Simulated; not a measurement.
# KSi2Os2, r2SCAN0: a self-consistent calculation at fixed positions

Program: an electronic-structure code (development build), plane waves with its own PAW datasets. The cell is a known structure type with other elements put in, at an estimated volume. It was generated, and needn't be a real material.

## Input

Lengths are in Å, energies in eV and positions fractional. Keys for the starting density, mixing and convergence are left out.

```yaml
crystal:
  lattice:
    - [0.0, 4.313224, 0.0]
    - [4.313224, 0.0, 0.0]
    - [2.156612, 2.156612, -5.044145]
  atoms:
    - { symbol: K, position: [0.0, 0.0, 0.0] }
    - { symbol: Si, position: [0.3726, 0.3726, 0.2548] }
    - { symbol: Si, position: [0.6274, 0.6274, 0.7452] }
    - { symbol: Os, position: [0.75, 0.25, 0.5] }
    - { symbol: Os, position: [0.25, 0.75, 0.5] }
kpoints:
  mp_grid: { grid: [3, 3, 2], shift: [0, 0, 0] }
magnetization:
  spin_polarized: false
scf:
  occupations: { method: fermi_dirac }
hamiltonian:
  pseudopotentials: { kind: paw }
  xc: r2scan0
basis:
  ecutwfc: 500
```

## Result

The hybrid ran on the mesh above. Its free energy and density were then corrected to a 5×5×4 mesh, by adding the change that an r2SCAN run showed between the two meshes.

- Free energy: -25607.0449 eV per cell, -5121.4090 eV per atom (its zero depends on the PAW datasets)
- Valence electrons: 49
- k-points at the start of the run: 8
- Spin: not polarised

Electrons near each atom are the smooth valence density's integral over a sphere (radii in Å: K 1.40, Si 1.40, Os 1.40). The spheres may overlap, only waves up to 11 Å⁻¹ are summed, and the values aren't ionic charges.

| Atom | Electrons |
|---|---|
| K 1 | 7.96 |
| Si 2 | 3.67 |
| Si 3 | 3.67 |
| Os 4 | 14.85 |
| Os 5 | 14.85 |

Long-wave Fourier components of the smooth valence density, as its integral over the cell times exp(-iG·r), in electrons:

| h k l | d, Å | Re | Im |
|---|---|---|---|
| 0 0 1 | 5.044 | -19.1 | 0.00 |
| 0 1 0 | 3.966 | 3.59 | 0.00 |
| 0 1 1 | 3.966 | 3.59 | 0.00 |
| 1 0 0 | 3.966 | 3.59 | 0.00 |
| 1 0 1 | 3.966 | 3.59 | 0.00 |
| 1 1 1 | 3.050 | -11.2 | 0.00 |
| 1 -1 0 | 3.050 | -11.2 | 0.00 |
| 0 1 2 | 2.652 | 5.53 | 0.00 |
| 0 1 -1 | 2.652 | 5.53 | 0.00 |
| 1 0 2 | 2.652 | 5.53 | 0.00 |
| 1 0 -1 | 2.652 | 5.53 | 0.00 |
| 1 1 0 | 2.610 | 19.7 | 0.00 |
| 1 1 2 | 2.610 | 19.7 | 0.00 |
| 1 -1 1 | 2.610 | 19.7 | 0.00 |

This state isn't known to be the ground state.
